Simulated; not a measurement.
# MnTe3Ge2, a composed functional: a self-consistent calculation at fixed positions

Program: an electronic-structure code (development build), plane waves with its own PAW datasets. The system is an isolated atom, molecule or cluster in a periodic box.

## Input

Lengths are in Å, energies in eV and positions fractional. Keys for the starting density, mixing and convergence are left out.

```yaml
crystal:
  lattice:
    - [13.71852, 0.0, 0.0]
    - [0.0, 14.818463, 0.0]
    - [0.0, 0.0, 12.042422]
  atoms:
    - { symbol: Mn, position: [0.488574164, 0.498379316, 0.517523858], spin: 4.5 }
    - { symbol: Te, position: [0.669257134, 0.539205819, 0.4134804] }
    - { symbol: Te, position: [0.330742866, 0.446027532, 0.376776582] }
    - { symbol: Ge, position: [0.338438768, 0.306192532, 0.512442598] }
    - { symbol: Te, position: [0.47399713, 0.66839887, 0.623223418] }
    - { symbol: Ge, position: [0.64467485, 0.693807468, 0.520043888] }
kpoints:
  mp_grid: { grid: [1, 1, 1], shift: [0.0, 0.0, 0.0] }
magnetization:
  spin_polarized: true
scf:
  occupations: { method: gaussian, width: 0.1362 }
hamiltonian:
  pseudopotentials: { kind: paw }
  xc: { exchange: r2scan, correlation: pbe }
basis:
  ecutwfc: 500
```

## Result

- Free energy: -33487.3407 eV per cell, -5581.2235 eV per atom (its zero depends on the PAW datasets)
- Energy extrapolated to zero smearing: -33487.3163 eV per cell
- Valence electrons: 91
- k-points at the start of the run: 1
- Spin: collinear
- Total spin moment of the cell: about 5.0 μB

Electrons near each atom are the smooth valence density's integral over a sphere (radii in Å: Mn 1.40, Te 1.40, Ge 1.40). The spheres may overlap, only waves up to 11 Å⁻¹ are summed, and the values aren't ionic charges. The spin moments are the program's own, from other spheres that don't overlap.

| Atom | Electrons | Spin moment, μB |
|---|---|---|
| Mn 1 | 13.67 | 4.51 |
| Te 2 | 14.08 | -0.04 |
| Te 3 | 14.02 | -0.13 |
| Ge 4 | 12.41 | 0.22 |
| Te 5 | 14.07 | -0.05 |
| Ge 6 | 12.56 | 0.01 |

Long-wave Fourier components of the smooth valence density, as its integral over the cell times exp(-iG·r), in electrons:

| h k l | d, Å | Re | Im |
|---|---|---|---|
| 0 1 0 | 14.819 | -61.7 | 12.4 |
| 1 0 0 | 13.719 | -60.6 | -4.18 |
| 0 0 1 | 12.042 | -76.5 | -3.65 |
| 1 1 0 | 10.067 | 15.1 | -11.5 |
| 1 -1 0 | 10.067 | 66.9 | 15.5 |
| 0 1 1 | 9.345 | 39.7 | 0.92 |
| 0 1 -1 | 9.345 | 62.6 | -18.8 |
| 1 0 1 | 9.050 | 50.0 | -2.98 |
| 1 0 -1 | 9.050 | 51.9 | 6.22 |
| 1 1 1 | 7.724 | 0.60 | 12.5 |
| 1 1 -1 | 7.724 | -21.8 | 6.95 |
| 1 -1 1 | 7.724 | -67.4 | -15.2 |
| 1 -1 -1 | 7.724 | -49.6 | -4.49 |
| 0 2 0 | 7.409 | 10.8 | -10.1 |

This state isn't known to be the ground state.
